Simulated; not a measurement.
# Pb2Ga4O8, PBE: a self-consistent calculation at fixed positions

Program: an electronic-structure code (development build), plane waves with its own PAW datasets. The cell is disordered. It was generated, and needn't be a real material.

## Input

Lengths are in Å, energies in eV and positions fractional. Keys for the starting density, mixing and convergence are left out.

```yaml
crystal:
  lattice:
    - [7.597851, -0.800054, 0.78313]
    - [0.283605, 5.680502, -0.002451]
    - [0.129665, -0.185147, 5.001309]
  atoms:
    - { symbol: Pb, position: [0.717051, 0.369786, 0.741297] }
    - { symbol: Pb, position: [0.567386, 0.708406, 0.349026] }
    - { symbol: Ga, position: [0.377934, 0.124357, 0.612953] }
    - { symbol: Ga, position: [0.230452, 0.976946, 0.1334] }
    - { symbol: Ga, position: [0.028084, 0.422729, 0.048644] }
    - { symbol: Ga, position: [0.983532, 0.73875, 0.515104] }
    - { symbol: O, position: [0.166757, 0.371355, 0.45205] }
    - { symbol: O, position: [0.953042, 0.149055, 0.415203] }
    - { symbol: O, position: [0.264302, 0.71778, 0.684696] }
    - { symbol: O, position: [0.510149, 0.199312, 0.151951] }
    - { symbol: O, position: [0.336538, 0.449336, 0.112828] }
    - { symbol: O, position: [0.656769, 0.951371, 0.9209] }
    - { symbol: O, position: [0.48036, 0.682607, 0.865912] }
    - { symbol: O, position: [0.864551, 0.76959, 0.994003] }
kpoints:
  mp_grid: { grid: [3, 3, 4], shift: [0.5, 0.5, 0.5] }
magnetization:
  spin_polarized: false
scf:
  occupations: { method: fermi_dirac }
  lower_state_search: "off"
hamiltonian:
  pseudopotentials: { kind: paw }
  xc: pbe
basis:
  ecutwfc: 420
```

## Result

- Free energy: -43461.6944 eV per cell, -3104.4067 eV per atom (its zero depends on the PAW datasets)
- Energy extrapolated to zero smearing: -43461.5632 eV per cell
- Valence electrons: 128
- k-points at the start of the run: 18
- Spin: not polarised

Electrons near each atom are the smooth valence density's integral over a sphere (radii in Å: Pb 1.40, Ga 1.40, O 0.95). The spheres may overlap, only waves up to 11 Å⁻¹ are summed, and the values aren't ionic charges.

| Atom | Electrons |
|---|---|
| Pb 1 | 11.87 |
| Pb 2 | 11.80 |
| Ga 3 | 11.64 |
| Ga 4 | 11.58 |
| Ga 5 | 11.57 |
| Ga 6 | 11.58 |
| O 7 | 5.30 |
| O 8 | 5.36 |
| O 9 | 5.35 |
| O 10 | 5.34 |
| O 11 | 5.29 |
| O 12 | 5.29 |
| O 13 | 5.34 |
| O 14 | 5.35 |

Long-wave Fourier components of the smooth valence density, as the integral over the cell of the density times exp(-iG·r), in electrons:

| h k l | d, Å | Re | Im |
|---|---|---|---|
| 1 0 0 | 7.604 | -3.04 | -9.14 |
| 0 1 0 | 5.677 | -3.59 | 4.54 |
| 0 0 1 | 4.961 | 0.70 | -1.75 |
| 1 -1 0 | 4.663 | -3.38 | -8.99 |
| 1 1 0 | 4.442 | -13.4 | -6.38 |
| 1 0 1 | 4.426 | -12.9 | -3.65 |
| 1 0 -1 | 3.928 | 6.95 | 7.56 |
| 2 0 0 | 3.802 | 9.19 | 0.57 |
| 0 1 -1 | 3.791 | -3.38 | 0.83 |
| 0 1 1 | 3.683 | -2.51 | -5.85 |
| 1 -1 1 | 3.588 | 3.84 | -4.86 |
| 1 1 1 | 3.400 | -7.62 | 3.91 |
| 2 -1 0 | 3.235 | -10.6 | -0.16 |
| 1 -1 -1 | 3.235 | -14.3 | 19.8 |

This state isn't known to be the ground state.
